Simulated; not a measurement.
# Al2I2, PBE: a self-consistent calculation at fixed positions

Program: an electronic-structure code (development build), plane waves with its own PAW datasets. The cell is a known structure type with other elements put in, then strained and with its atoms displaced. It was generated, and needn't be a real material.

## Input

Lengths are in Å, energies in eV and positions fractional. Keys for the starting density, mixing and convergence are left out.

```yaml
crystal:
  lattice:
    - [4.414966, -0.05656, -0.113688]
    - [2.283453, -6.214972, -0.068031]
    - [0.117517, -0.008609, -4.57225]
  atoms:
    - { symbol: Al, position: [0.409076, 0.206298, 0.783497] }
    - { symbol: Al, position: [0.589373, 0.825578, 0.243315] }
    - { symbol: I, position: [0.13102, 0.742344, 0.701774] }
    - { symbol: I, position: [0.848574, 0.278463, 0.229585] }
kpoints:
  mp_grid: { grid: [5, 3, 4], shift: [0.5, 0.5, 0.0] }
magnetization:
  spin_polarized: false
scf:
  occupations: { method: fermi_dirac }
  lower_state_search: "off"
hamiltonian:
  pseudopotentials: { kind: paw }
  xc: pbe
basis:
  ecutwfc: 420
```

## Result

- Free energy: -16100.7569 eV per cell, -4025.1892 eV per atom (its zero depends on the PAW datasets)
- Energy extrapolated to zero smearing: -16100.7558 eV per cell
- Valence electrons: 40
- k-points at the start of the run: 31
- Spin: not polarised

Electrons near each atom are the smooth valence density's integral over a sphere (radii in Å: Al 1.40, I 1.40). The spheres may overlap, only waves up to 11 Å⁻¹ are summed, and the values aren't ionic charges.

| Atom | Electrons |
|---|---|
| Al 1 | 1.65 |
| Al 2 | 1.63 |
| I 3 | 15.07 |
| I 4 | 15.07 |

Long-wave Fourier components of the smooth valence density, as the integral over the cell of the density times exp(-iG·r), in electrons:

| h k l | d, Å | Re | Im |
|---|---|---|---|
| 0 1 0 | 6.185 | -1.87 | 0.07 |
| 0 0 1 | 4.568 | -1.91 | -0.50 |
| 1 1 0 | 4.187 | 15.8 | 0.16 |
| 1 0 0 | 4.121 | 13.9 | 1.00 |
| 0 1 1 | 3.679 | -21.2 | -3.74 |
| 0 1 -1 | 3.670 | 21.1 | -6.49 |
| 1 1 1 | 3.166 | -16.7 | -3.40 |
| 1 0 1 | 3.134 | 14.9 | 4.14 |
| 0 2 0 | 3.093 | -20.6 | 2.75 |
| 1 2 0 | 3.050 | -16.0 | 1.05 |
| 1 1 -1 | 3.013 | 13.3 | -2.86 |
| 1 0 -1 | 2.991 | -17.0 | 2.51 |
| 1 -1 0 | 2.975 | -16.7 | -2.18 |
| 1 2 1 | 2.582 | -9.78 | -1.34 |

This state isn't known to be the ground state.
